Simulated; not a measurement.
# Sc2B3, PBE: a self-consistent calculation at fixed positions

Program: an electronic-structure code (development build), plane waves with its own PAW datasets. The cell is a crystal's, with a point defect. It was generated, and needn't be a real material.

## Input

Lengths are in Å, energies in eV and positions fractional. Keys for the starting density, mixing and convergence are left out.

```yaml
crystal:
  lattice:
    - [1.591487, 2.673289, -3.549092]
    - [-1.570482, 2.690768, 0.022945]
    - [1.607856, 2.741952, 3.60963]
  atoms:
    - { symbol: Sc, position: [0.007942, 0.036505, 0.970259] }
    - { symbol: Sc, position: [0.526683, 0.985889, 0.517133] }
    - { symbol: B, position: [0.411637, 0.294489, 0.935648] }
    - { symbol: B, position: [0.893466, 0.467181, 0.37236] }
    - { symbol: B, position: [0.08424, 0.689932, 0.545531] }
kpoints:
  mp_grid: { grid: [4, 7, 4], shift: [0.5, 0.0, 0.0] }
magnetization:
  spin_polarized: false
scf:
  occupations: { method: fermi_dirac }
  lower_state_search: "off"
hamiltonian:
  pseudopotentials: { kind: paw }
  xc: pbe
basis:
  ecutwfc: 420
```

## Result

- Free energy: -4739.5175 eV per cell, -947.9035 eV per atom (its zero depends on the PAW datasets)
- Energy extrapolated to zero smearing: -4739.4637 eV per cell
- Valence electrons: 31
- k-points at the start of the run: 56
- Spin: not polarised

Electrons near each atom are the smooth valence density's integral over a sphere (radii in Å: Sc 1.40, B 1.15). The spheres may overlap, only waves up to 11 Å⁻¹ are summed, and the values aren't ionic charges.

| Atom | Electrons |
|---|---|
| Sc 1 | 9.85 |
| Sc 2 | 9.81 |
| B 3 | 2.62 |
| B 4 | 2.97 |
| B 5 | 3.11 |

Long-wave Fourier components of the smooth valence density, as its integral over the cell times exp(-iG·r), in electrons:

| h k l | d, Å | Re | Im |
|---|---|---|---|
| 0 0 1 | 4.387 | -1.68 | 2.30 |
| 1 0 0 | 4.329 | 1.80 | 0.08 |
| 1 0 -1 | 3.579 | 9.13 | -1.78 |
| 0 1 1 | 2.872 | 1.08 | -1.68 |
| 1 1 0 | 2.841 | -1.24 | 0.34 |
| 1 0 1 | 2.746 | 9.76 | -2.15 |
| 0 1 0 | 2.721 | 9.49 | -1.12 |
| 1 1 1 | 2.699 | 10.1 | -0.56 |
| 1 0 -2 | 2.199 | 0.07 | -2.48 |
| 0 0 2 | 2.193 | 9.85 | 1.34 |
| 2 0 -1 | 2.177 | -0.66 | 0.15 |
| 0 1 2 | 2.175 | 9.54 | -0.34 |
| 1 -1 -1 | 2.172 | 10.4 | -0.79 |
| 2 0 0 | 2.164 | 9.51 | -1.42 |

This state isn't known to be the ground state.
